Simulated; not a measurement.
# H4Hg2, a composed functional: a self-consistent calculation at fixed positions

Program: an electronic-structure code (development build), plane waves with its own PAW datasets. The cell is a crystal's, with a point defect. It was generated, and needn't be a real material.

## Input

Lengths are in Å, energies in eV and positions fractional. Keys for the starting density, mixing and convergence are left out.

```yaml
crystal:
  lattice:
    - [-3.695156, -0.070754, 4.688869]
    - [1.889121, -1.848746, 2.404969]
    - [1.922679, 1.845108, 2.375697]
  atoms:
    - { symbol: H, position: [0.123513, 0.636261, 0.625818] }
    - { symbol: H, position: [0.617222, 0.119203, 0.128639] }
    - { symbol: H, position: [0.374125, 0.870779, 0.882663] }
    - { symbol: Hg, position: [0.877096, 0.371741, 0.373124] }
    - { symbol: Hg, position: [0.994744, 0.008925, 0.003142] }
    - { symbol: H, position: [0.493684, 0.502824, 0.502879] }
kpoints:
  mp_grid: { grid: [2, 4, 4], shift: [0, 0, 0] }
magnetization:
  spin_polarized: false
scf:
  occupations: { method: cold, width: 0.0898 }
hamiltonian:
  pseudopotentials: { kind: paw }
  xc:
    exchange: pbe
    correlation: pbe
    exx: { coeff: 0.316, omega: 0.312 }
basis:
  ecutwfc: 420
```

## Result

The hybrid ran on the mesh above. Its free energy and density were then corrected to a 3×6×6 mesh, by adding the change that a PBE run showed between the two meshes.

- Free energy: -27684.4328 eV per cell, -4614.0721 eV per atom (its zero depends on the PAW datasets)
- Valence electrons: 44
- k-points at the start of the run: 20
- Spin: not polarised

Electrons near each atom are the smooth valence density's integral over a sphere (radii in Å: H 0.66, Hg 1.40). The spheres may overlap, only waves up to 11 Å⁻¹ are summed, and the values aren't ionic charges.

| Atom | Electrons |
|---|---|
| H 1 | 0.53 |
| H 2 | 0.46 |
| H 3 | 0.47 |
| Hg 4 | 19.79 |
| Hg 5 | 19.82 |
| H 6 | 0.47 |

Long-wave Fourier components of the smooth valence density, as the integral over the cell of the density times exp(-iG·r), in electrons:

| h k l | d, Å | Re | Im |
|---|---|---|---|
| 1 0 0 | 5.811 | 28.2 | 11.9 |
| 0 0 1 | 3.144 | 3.69 | -9.08 |
| 0 1 0 | 3.132 | 3.77 | -9.51 |
| 0 1 1 | 2.976 | 12.6 | 10.8 |
| 1 1 1 | 2.935 | 3.17 | 7.59 |
| 1 1 0 | 2.935 | 13.0 | -11.9 |
| 2 0 0 | 2.905 | 13.2 | 12.5 |
| 1 0 1 | 2.889 | 12.6 | -11.3 |
| 1 0 -1 | 2.656 | -1.12 | 0.88 |
| 1 -1 0 | 2.608 | -1.14 | 1.41 |
| 1 -1 -1 | 2.433 | 16.0 | -6.01 |
| 2 1 1 | 2.367 | -0.96 | -0.07 |
| 2 1 0 | 2.297 | 15.4 | -6.33 |
| 2 0 1 | 2.249 | 14.9 | -5.81 |

This state isn't known to be the ground state.
